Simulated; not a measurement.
# Pt2Sn2Hf2, PBEsol: a self-consistent calculation at fixed positions

Program: an electronic-structure code (development build), plane waves with its own PAW datasets. The cell is a slab in vacuum. It was generated, and needn't be a real material.

## Input

Lengths are in Å, energies in eV and positions fractional. Keys for the starting density, mixing and convergence are left out.

```yaml
crystal:
  lattice:
    - [4.470783, 0.0, 0.0]
    - [0.042897, -4.388701, 0.0]
    - [0.0, 0.0, 21.75715011]
  atoms:
    - { symbol: Pt, position: [0.625975, 0.379187, 0.39067617] }
    - { symbol: Pt, position: [0.119863, 0.873769, 0.53616943] }
    - { symbol: Sn, position: [0.122542, 0.873561, 0.39083643] }
    - { symbol: Sn, position: [0.630971, 0.371573, 0.53739238] }
    - { symbol: Hf, position: [0.623967, 0.881627, 0.46308991] }
    - { symbol: Hf, position: [0.127611, 0.36796, 0.60932383] }
kpoints:
  mp_grid: { grid: [4, 4, 1], shift: [0.5, 0.0, 0.0] }
magnetization:
  spin_polarized: false
scf:
  occupations: { method: fermi_dirac, width: 0.0236 }
  lower_state_search: "off"
hamiltonian:
  pseudopotentials: { kind: paw }
  xc: pbesol
efield:
  axis: 3
  dipole_correction: true
basis:
  ecutwfc: 420
```

## Result

- Free energy: -67860.5936 eV per cell, -11310.0989 eV per atom (its zero depends on the PAW datasets)
- Energy extrapolated to zero smearing: -67860.5840 eV per cell
- Valence electrons: 116
- k-points at the start of the run: 8
- Spin: not polarised

Electrons near each atom are the smooth valence density's integral over a sphere (radii in Å: Pt 1.40, Sn 1.40, Hf 1.40). The spheres may overlap, only waves up to 11 Å⁻¹ are summed, and the values aren't ionic charges.

| Atom | Electrons |
|---|---|
| Pt 1 | 16.85 |
| Pt 2 | 17.05 |
| Sn 3 | 12.23 |
| Sn 4 | 12.55 |
| Hf 5 | 24.30 |
| Hf 6 | 23.95 |

Long-wave Fourier components of the smooth valence density, as its integral over the cell times exp(-iG·r), in electrons:

| h k l | d, Å | Re | Im |
|---|---|---|---|
| 0 0 1 | 21.757 | -100 | -2.45 |
| 0 0 2 | 10.879 | 60.8 | 3.04 |
| 0 0 3 | 7.252 | -16.0 | -1.24 |
| 0 0 4 | 5.439 | -15.8 | -1.80 |
| 1 0 0 | 4.471 | 0.20 | 0.68 |
| 0 1 0 | 4.389 | 1.09 | -0.98 |
| 1 0 1 | 4.379 | 17.1 | 11.7 |
| 1 0 -1 | 4.379 | -12.8 | -17.8 |
| 0 0 5 | 4.351 | 25.5 | 4.18 |
| 0 1 1 | 4.302 | 6.61 | -12.6 |
| 0 1 -1 | 4.302 | -15.4 | 7.50 |
| 1 0 2 | 4.135 | -32.0 | -15.2 |
| 1 0 -2 | 4.135 | 16.3 | 32.7 |
| 0 1 2 | 4.070 | -5.39 | 27.5 |

This state isn't known to be the ground state.
